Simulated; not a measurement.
# SrBi2O6, PBE with spin-orbit coupling: a self-consistent calculation at fixed positions

Program: an electronic-structure code (development build), plane waves with its own PAW datasets. The cell is strained, with displaced atoms. It was generated, and needn't be a real material.

## Input

Lengths are in Å, energies in eV and positions fractional. Keys for the starting density, mixing and convergence are left out.

```yaml
crystal:
  lattice:
    - [2.805661, 4.810347, 0.057234]
    - [-2.691881, 4.744656, -0.048689]
    - [0.102087, 0.004755, 5.141443]
  atoms:
    - { symbol: Sr, position: [0.987392, 0.008772, 0.978612] }
    - { symbol: Bi, position: [0.345128, 0.32655, 0.500475] }
    - { symbol: Bi, position: [0.626511, 0.70864, 0.55277] }
    - { symbol: O, position: [0.615153, 0.411903, 0.296592] }
    - { symbol: O, position: [0.011008, 0.61335, 0.258345] }
    - { symbol: O, position: [0.407262, 0.983041, 0.277651] }
    - { symbol: O, position: [0.9935, 0.367421, 0.743502] }
    - { symbol: O, position: [0.384094, 0.631865, 0.731068] }
    - { symbol: O, position: [0.668537, 0.975641, 0.715256] }
kpoints:
  mp_grid: { grid: [4, 4, 4], shift: [0.0, 0.5, 0.5] }
magnetization:
  noncollinear: true
  spin_orbit: true
scf:
  occupations: { method: gaussian, width: 0.067 }
hamiltonian:
  pseudopotentials: { kind: paw_fr }
  xc: pbe
basis:
  ecutwfc: 420
```

## Result

- Free energy: -31819.2237 eV per cell, -3535.4693 eV per atom (its zero depends on the PAW datasets)
- Energy extrapolated to zero smearing: -31819.2237 eV per cell
- Valence electrons: 76
- k-points at the start of the run: 32
- Spin: spinor wavefunctions, with every site's spin moment under 0.01 μB

Electrons near each atom are the smooth valence density's integral over a sphere (radii in Å: Sr 1.40, Bi 1.40, O 0.95). The spheres may overlap, only waves up to 11 Å⁻¹ are summed, and the values aren't ionic charges.

| Atom | Electrons |
|---|---|
| Sr 1 | 8.12 |
| Bi 2 | 13.16 |
| Bi 3 | 13.98 |
| O 4 | 5.68 |
| O 5 | 5.55 |
| O 6 | 5.71 |
| O 7 | 5.61 |
| O 8 | 5.85 |
| O 9 | 5.88 |

Long-wave Fourier components of the smooth valence density, as its integral over the cell times exp(-iG·r), in electrons:

| h k l | d, Å | Re | Im |
|---|---|---|---|
| 0 0 1 | 5.138 | -19.9 | 4.72 |
| 1 0 0 | 4.812 | -11.3 | 0.88 |
| 1 1 0 | 4.777 | -8.01 | -0.57 |
| 0 1 0 | 4.714 | -6.39 | 2.57 |
| 1 0 1 | 3.575 | 15.8 | 1.04 |
| 0 1 -1 | 3.532 | 14.0 | -1.53 |
| 1 1 1 | 3.500 | 16.2 | 0.07 |
| 1 1 -1 | 3.497 | 11.1 | -1.07 |
| 1 0 -1 | 3.453 | 21.5 | 0.48 |
| 0 1 1 | 3.418 | 9.37 | 0.56 |
| 2 1 0 | 2.784 | 6.37 | 2.08 |
| 1 -1 0 | 2.747 | 7.00 | 6.04 |
| 1 2 0 | 2.727 | 5.08 | -0.18 |
| 0 0 2 | 2.569 | -7.02 | -2.03 |

This state isn't known to be the ground state.
